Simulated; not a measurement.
# O9Bi2PbNb2, PBE: a self-consistent calculation at fixed positions

Program: an electronic-structure code (development build), plane waves with its own PAW datasets. The cell is a crystal's, with a point defect. It was generated, and needn't be a real material.

## Input

Lengths are in Å, energies in eV and positions fractional. Keys for the starting density, mixing and convergence are left out.

```yaml
crystal:
  lattice:
    - [-2.796353, 2.737326, 0.087557]
    - [2.672747, 0.282842, 13.446693]
    - [2.911456, 2.852199, 0.009616]
  atoms:
    - { symbol: O, position: [0.200947, 0.40484, 0.79897] }
    - { symbol: Bi, position: [0.790798, 0.597273, 0.207391] }
    - { symbol: Bi, position: [0.249926, 0.498735, 0.248607] }
    - { symbol: O, position: [0.506133, 0.000702, 0.496647] }
    - { symbol: Pb, position: [0.009215, 0.001163, 0.001776] }
    - { symbol: O, position: [0.097468, 0.175923, 0.400584] }
    - { symbol: O, position: [0.420415, 0.821762, 0.081074] }
    - { symbol: Nb, position: [0.406221, 0.821901, 0.581763] }
    - { symbol: Nb, position: [0.593566, 0.173163, 0.411888] }
    - { symbol: O, position: [0.329313, 0.651517, 0.672085] }
    - { symbol: O, position: [0.677575, 0.354785, 0.329885] }
    - { symbol: O, position: [0.905394, 0.823186, 0.58732] }
    - { symbol: O, position: [0.580177, 0.175299, 0.914497] }
    - { symbol: O, position: [0.749014, 0.49595, 0.752095] }
kpoints:
  mp_grid: { grid: [5, 2, 5], shift: [0.0, 0.5, 0.5] }
magnetization:
  spin_polarized: false
scf:
  occupations: { method: fermi_dirac }
  lower_state_search: "off"
hamiltonian:
  pseudopotentials: { kind: paw }
  xc: pbe
basis:
  ecutwfc: 420
```

## Result

- Free energy: -50899.7897 eV per cell, -3635.6993 eV per atom (its zero depends on the PAW datasets)
- Energy extrapolated to zero smearing: -50899.6964 eV per cell
- Valence electrons: 124
- k-points at the start of the run: 25
- Spin: not polarised

Electrons near each atom are the smooth valence density's integral over a sphere (radii in Å: O 0.95, Bi 1.40, Pb 1.40, Nb 1.40). The spheres may overlap, only waves up to 11 Å⁻¹ are summed, and the values aren't ionic charges.

| Atom | Electrons |
|---|---|
| O 1 | 5.29 |
| Bi 2 | 13.23 |
| Bi 3 | 13.13 |
| O 4 | 5.53 |
| Pb 5 | 11.69 |
| O 6 | 5.72 |
| O 7 | 5.66 |
| Nb 8 | 11.53 |
| Nb 9 | 11.48 |
| O 10 | 5.47 |
| O 11 | 5.32 |
| O 12 | 5.74 |
| O 13 | 5.64 |
| O 14 | 5.41 |

Long-wave Fourier components of the smooth valence density, as its integral over the cell times exp(-iG·r), in electrons:

| h k l | d, Å | Re | Im |
|---|---|---|---|
| 0 1 0 | 13.476 | -3.05 | 4.86 |
| 0 2 0 | 6.738 | 12.3 | -6.84 |
| 0 3 0 | 4.492 | -25.4 | 2.59 |
| 0 1 1 | 4.032 | -9.97 | 8.68 |
| 0 0 1 | 4.026 | -10.5 | -10.4 |
| 1 0 0 | 3.893 | -10.9 | -0.34 |
| 1 -1 0 | 3.845 | -9.39 | 0.28 |
| 0 2 1 | 3.718 | 2.91 | -7.67 |
| 0 1 -1 | 3.703 | 3.88 | -7.63 |
| 1 1 0 | 3.644 | 3.56 | 0.61 |
| 1 -2 0 | 3.529 | 3.85 | -2.15 |
| 0 4 0 | 3.369 | -1.17 | -2.00 |
| 0 3 1 | 3.259 | 22.6 | 4.74 |
| 0 2 -1 | 3.242 | 23.3 | 4.51 |

This state isn't known to be the ground state.
